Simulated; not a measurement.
# Pd4Al4Ca4, PBE: a self-consistent calculation at fixed positions

Program: an electronic-structure code (development build), plane waves with its own PAW datasets. The cell is a known structure type with other elements put in, then strained and with its atoms displaced. It was generated, and needn't be a real material.

## Input

Lengths are in Å, energies in eV and positions fractional. Keys for the starting density, mixing and convergence are left out.

```yaml
crystal:
  lattice:
    - [7.324499, 0.180604, 0.182615]
    - [0.108121, 4.235572, -0.047232]
    - [0.197807, -0.08546, 7.780307]
  atoms:
    - { symbol: Pd, position: [0.795925, 0.25976, 0.391044] }
    - { symbol: Pd, position: [0.707835, 0.761773, 0.878741] }
    - { symbol: Pd, position: [0.295015, 0.237725, 0.119958] }
    - { symbol: Pd, position: [0.207443, 0.753599, 0.614099] }
    - { symbol: Al, position: [0.140258, 0.222356, 0.430137] }
    - { symbol: Al, position: [0.367866, 0.746267, 0.932691] }
    - { symbol: Al, position: [0.648086, 0.237788, 0.058139] }
    - { symbol: Al, position: [0.850103, 0.756731, 0.57351] }
    - { symbol: Ca, position: [0.485078, 0.769826, 0.319617] }
    - { symbol: Ca, position: [0.016915, 0.24062, 0.826174] }
    - { symbol: Ca, position: [0.963373, 0.747279, 0.186911] }
    - { symbol: Ca, position: [0.520357, 0.239321, 0.668466] }
kpoints:
  mp_grid: { grid: [3, 4, 3], shift: [0.5, 0.0, 0.0] }
magnetization:
  spin_polarized: false
scf:
  occupations: { method: fermi_dirac }
  lower_state_search: "off"
hamiltonian:
  pseudopotentials: { kind: paw }
  xc: pbe
basis:
  ecutwfc: 420
```

## Result

- Free energy: -37317.2892 eV per cell, -3109.7741 eV per atom (its zero depends on the PAW datasets)
- Energy extrapolated to zero smearing: -37317.1980 eV per cell
- Valence electrons: 124
- k-points at the start of the run: 19
- Spin: not polarised

Electrons near each atom are the smooth valence density's integral over a sphere (radii in Å: Pd 1.40, Al 1.40, Ca 1.40). The spheres may overlap, only waves up to 11 Å⁻¹ are summed, and the values aren't ionic charges.

| Atom | Electrons |
|---|---|
| Pd 1 | 17.43 |
| Pd 2 | 17.48 |
| Pd 3 | 17.39 |
| Pd 4 | 17.38 |
| Al 5 | 2.17 |
| Al 6 | 2.14 |
| Al 7 | 2.18 |
| Al 8 | 2.19 |
| Ca 9 | 8.53 |
| Ca 10 | 8.51 |
| Ca 11 | 8.54 |
| Ca 12 | 8.54 |

Long-wave Fourier components of the smooth valence density, as its integral over the cell times exp(-iG·r), in electrons:

| h k l | d, Å | Re | Im |
|---|---|---|---|
| 0 0 1 | 7.771 | -1.78 | 0.07 |
| 1 0 0 | 7.310 | -0.15 | 1.60 |
| 1 0 1 | 5.466 | -3.68 | 0.05 |
| 1 0 -1 | 5.194 | -2.31 | -0.15 |
| 0 1 0 | 4.231 | 3.70 | 0.02 |
| 0 0 2 | 3.886 | -7.51 | 0.03 |
| 0 1 -1 | 3.754 | 15.4 | -0.59 |
| 1 1 0 | 3.745 | -2.32 | -1.52 |
| 0 1 1 | 3.679 | -12.5 | 0.82 |
| 2 0 0 | 3.655 | -21.6 | 1.99 |
| 1 -1 0 | 3.583 | -0.80 | -0.96 |
| 1 0 2 | 3.506 | -44.9 | 1.69 |
| 1 1 1 | 3.381 | -36.8 | 2.48 |
| 2 0 1 | 3.375 | 22.8 | -0.11 |

This state isn't known to be the ground state.
